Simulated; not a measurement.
# In4N4O2, PBE: a self-consistent calculation at fixed positions

Program: an electronic-structure code (development build), plane waves with its own PAW datasets. The cell is a known structure type with other elements put in, then strained and with its atoms displaced. It was generated, and needn't be a real material.

## Input

Lengths are in Å, energies in eV and positions fractional. Keys for the starting density, mixing and convergence are left out.

```yaml
crystal:
  lattice:
    - [5.028846, 3.045286, 0.138869]
    - [5.115242, -3.185242, 0.122135]
    - [-0.143093, -0.014861, -5.465771]
  atoms:
    - { symbol: In, position: [0.315991, 0.025049, 0.645473] }
    - { symbol: In, position: [0.688864, 0.972226, 0.147329] }
    - { symbol: In, position: [0.979888, 0.681593, 0.642408] }
    - { symbol: In, position: [0.025851, 0.320107, 0.139871] }
    - { symbol: "N", position: [0.341834, 0.048197, 0.304547] }
    - { symbol: "N", position: [0.663496, 0.942923, 0.803124] }
    - { symbol: "N", position: [0.94467, 0.664745, 0.290546] }
    - { symbol: "N", position: [0.055141, 0.337825, 0.809383] }
    - { symbol: O, position: [0.261245, 0.737373, 0.76345] }
    - { symbol: O, position: [0.738794, 0.264672, 0.276715] }
kpoints:
  mp_grid: { grid: [4, 4, 4], shift: [0.0, 0.0, 0.5] }
magnetization:
  spin_polarized: false
scf:
  occupations: { method: fermi_dirac }
  lower_state_search: "off"
hamiltonian:
  pseudopotentials: { kind: paw }
  xc: pbe
basis:
  ecutwfc: 420
```

## Result

- Free energy: -25048.9158 eV per cell, -2504.8916 eV per atom (its zero depends on the PAW datasets)
- Energy extrapolated to zero smearing: -25048.7207 eV per cell
- Valence electrons: 84
- k-points at the start of the run: 32
- Spin: not polarised

Electrons near each atom are the smooth valence density's integral over a sphere (radii in Å: In 1.40, N 1.02, O 0.95). The spheres may overlap, only waves up to 11 Å⁻¹ are summed, and the values aren't ionic charges.

| Atom | Electrons |
|---|---|
| In 1 | 12.23 |
| In 2 | 12.30 |
| In 3 | 12.23 |
| In 4 | 12.29 |
| N 5 | 4.88 |
| N 6 | 4.93 |
| N 7 | 4.93 |
| N 8 | 4.92 |
| O 9 | 5.62 |
| O 10 | 5.57 |

Long-wave Fourier components of the smooth valence density, as its integral over the cell times exp(-iG·r), in electrons:

| h k l | d, Å | Re | Im |
|---|---|---|---|
| 0 0 1 | 5.460 | 0.04 | -0.05 |
| 0 1 0 | 5.373 | 14.7 | 0.53 |
| 1 0 0 | 5.241 | 15.3 | -0.15 |
| 1 1 0 | 5.065 | -25.0 | 0.23 |
| 0 1 -1 | 3.873 | 15.7 | -8.45 |
| 1 0 -1 | 3.844 | -16.5 | 8.55 |
| 1 1 -1 | 3.814 | -1.25 | -0.40 |
| 0 1 1 | 3.788 | -16.5 | -8.30 |
| 1 0 1 | 3.721 | 17.8 | 8.18 |
| 1 1 1 | 3.621 | -0.64 | 0.10 |
| 1 -1 0 | 3.114 | -20.1 | 0.14 |
| 1 2 0 | 3.004 | -26.5 | -0.01 |
| 2 1 0 | 2.935 | -26.0 | 0.61 |
| 0 0 2 | 2.730 | -24.6 | -17.1 |

This state isn't known to be the ground state.
